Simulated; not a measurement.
# CdTm, r2SCAN: a self-consistent calculation at fixed positions

Program: an electronic-structure code (development build), plane waves with its own PAW datasets. The cell is a known structure type with other elements put in, at an estimated volume. It was generated, and needn't be a real material.

## Input

Lengths are in Å, energies in eV and positions fractional. Keys for the starting density, mixing and convergence are left out.

```yaml
crystal:
  lattice:
    - [3.772933, 0.0, 0.0]
    - [0.0, 3.772933, 0.0]
    - [0.0, 0.0, 3.772933]
  atoms:
    - { symbol: Cd, position: [0.0, 0.0, 0.0] }
    - { symbol: Tm, position: [0.5, 0.5, 0.5] }
kpoints:
  mp_grid: { grid: [5, 5, 5], shift: [0.0, 0.0, 0.0] }
magnetization:
  spin_polarized: false
scf:
  occupations: { method: fermi_dirac }
hamiltonian:
  pseudopotentials: { kind: paw }
  xc: r2scan
basis:
  ecutwfc: 500
```

## Result

- Free energy: -21191.0723 eV per cell, -10595.5362 eV per atom (its zero depends on the PAW datasets)
- Energy extrapolated to zero smearing: -21190.9182 eV per cell
- Valence electrons: 43
- k-points at the start of the run: 63 (the crystal's symmetry wasn't imposed)
- Spin: not polarised

Electrons near each atom are the smooth valence density's integral over a sphere (radii in Å: Cd 1.40, Tm 1.40). The spheres may overlap, only waves up to 11 Å⁻¹ are summed, and the values aren't ionic charges.

| Atom | Electrons |
|---|---|
| Cd 1 | 18.80 |
| Tm 2 | 20.81 |

Long-wave Fourier components of the smooth valence density, as its integral over the cell times exp(-iG·r), in electrons:

| h k l | d, Å | Re | Im |
|---|---|---|---|
| 0 0 1 | 3.773 | -2.25 | 0.00 |
| 0 1 0 | 3.773 | -2.25 | 0.00 |
| 1 0 0 | 3.773 | -2.25 | 0.00 |
| 0 1 1 | 2.668 | 27.0 | 0.00 |
| 0 1 -1 | 2.668 | 27.0 | 0.00 |
| 1 0 1 | 2.668 | 27.0 | 0.00 |
| 1 0 -1 | 2.668 | 27.0 | 0.00 |
| 1 1 0 | 2.668 | 27.0 | 0.00 |
| 1 -1 0 | 2.668 | 27.0 | 0.00 |
| 1 1 1 | 2.178 | -2.62 | 0.00 |
| 1 1 -1 | 2.178 | -2.62 | 0.00 |
| 1 -1 1 | 2.178 | -2.62 | 0.00 |
| 1 -1 -1 | 2.178 | -2.62 | 0.00 |
| 0 0 2 | 1.887 | 19.6 | 0.00 |

This state isn't known to be the ground state.
